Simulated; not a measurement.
# Ag3Sm3Yb3, LDA: a self-consistent calculation at fixed positions

Program: an electronic-structure code (development build), plane waves with its own PAW datasets. The cell is a known structure type with other elements put in, at an estimated volume. It was generated, and needn't be a real material.

## Input

Lengths are in Å, energies in eV and positions fractional. Keys for the starting density, mixing and convergence are left out.

```yaml
crystal:
  lattice:
    - [2.473221, 4.283741, 0.0]
    - [-2.473221, 4.283741, 0.0]
    - [0.0, 0.0, 11.223429]
  atoms:
    - { symbol: Ag, position: [0.3333, 0.3334, 0.1849] }
    - { symbol: Ag, position: [0.3334, 0.3333, 0.8151] }
    - { symbol: Sm, position: [0.3333, 0.3334, 0.5] }
    - { symbol: Yb, position: [0.0, 0.0, 0.33333] }
    - { symbol: Yb, position: [0.0, 0.0, 0.66667] }
    - { symbol: Yb, position: [0.0, 0.0, 0.0] }
    - { symbol: Ag, position: [0.6667, 0.6666, 0.5] }
    - { symbol: Sm, position: [0.6667, 0.6666, 0.14605] }
    - { symbol: Sm, position: [0.6666, 0.6667, 0.85395] }
kpoints:
  mp_grid: { grid: [4, 4, 2], shift: [0.0, 0.0, 0.5] }
magnetization:
  spin_polarized: false
scf:
  occupations: { method: cold, width: 0.0565 }
  lower_state_search: "off"
hamiltonian:
  pseudopotentials: { kind: paw }
  xc: lda
basis:
  ecutwfc: 420
```

## Result

- Free energy: -87187.6494 eV per cell, -9687.5166 eV per atom (its zero depends on the PAW datasets)
- Energy extrapolated to zero smearing: -87187.6154 eV per cell
- Valence electrons: 177
- k-points at the start of the run: 16
- Spin: not polarised

Electrons near each atom are the smooth valence density's integral over a sphere (radii in Å: Ag 1.40, Sm 1.40, Yb 1.40). The spheres may overlap, only waves up to 11 Å⁻¹ are summed, and the values aren't ionic charges.

| Atom | Electrons |
|---|---|
| Ag 1 | 18.16 |
| Ag 2 | 18.16 |
| Sm 3 | 13.81 |
| Yb 4 | 22.04 |
| Yb 5 | 22.04 |
| Yb 6 | 22.12 |
| Ag 7 | 18.17 |
| Sm 8 | 13.86 |
| Sm 9 | 13.86 |

Long-wave Fourier components of the smooth valence density, as its integral over the cell times exp(-iG·r), in electrons:

| h k l | d, Å | Re | Im |
|---|---|---|---|
| 0 0 1 | 11.223 | -0.49 | 0.00 |
| 0 0 2 | 5.612 | 0.08 | 0.00 |
| 0 1 0 | 4.284 | 18.1 | -3.46 |
| 1 0 0 | 4.284 | 18.1 | -3.46 |
| 1 1 0 | 4.284 | 18.1 | 3.46 |
| 0 1 1 | 4.002 | 0.35 | -2.32 |
| 0 1 -1 | 4.002 | 0.34 | -2.34 |
| 1 0 1 | 4.002 | 0.33 | -2.35 |
| 1 0 -1 | 4.002 | 0.33 | -2.32 |
| 1 1 1 | 4.002 | 0.34 | 2.33 |
| 1 1 -1 | 4.002 | 0.34 | 2.33 |
| 0 0 3 | 3.741 | -16.3 | 0.00 |
| 0 1 2 | 3.405 | 0.18 | 15.4 |
| 0 1 -2 | 3.405 | 0.18 | 15.4 |

This state isn't known to be the ground state.
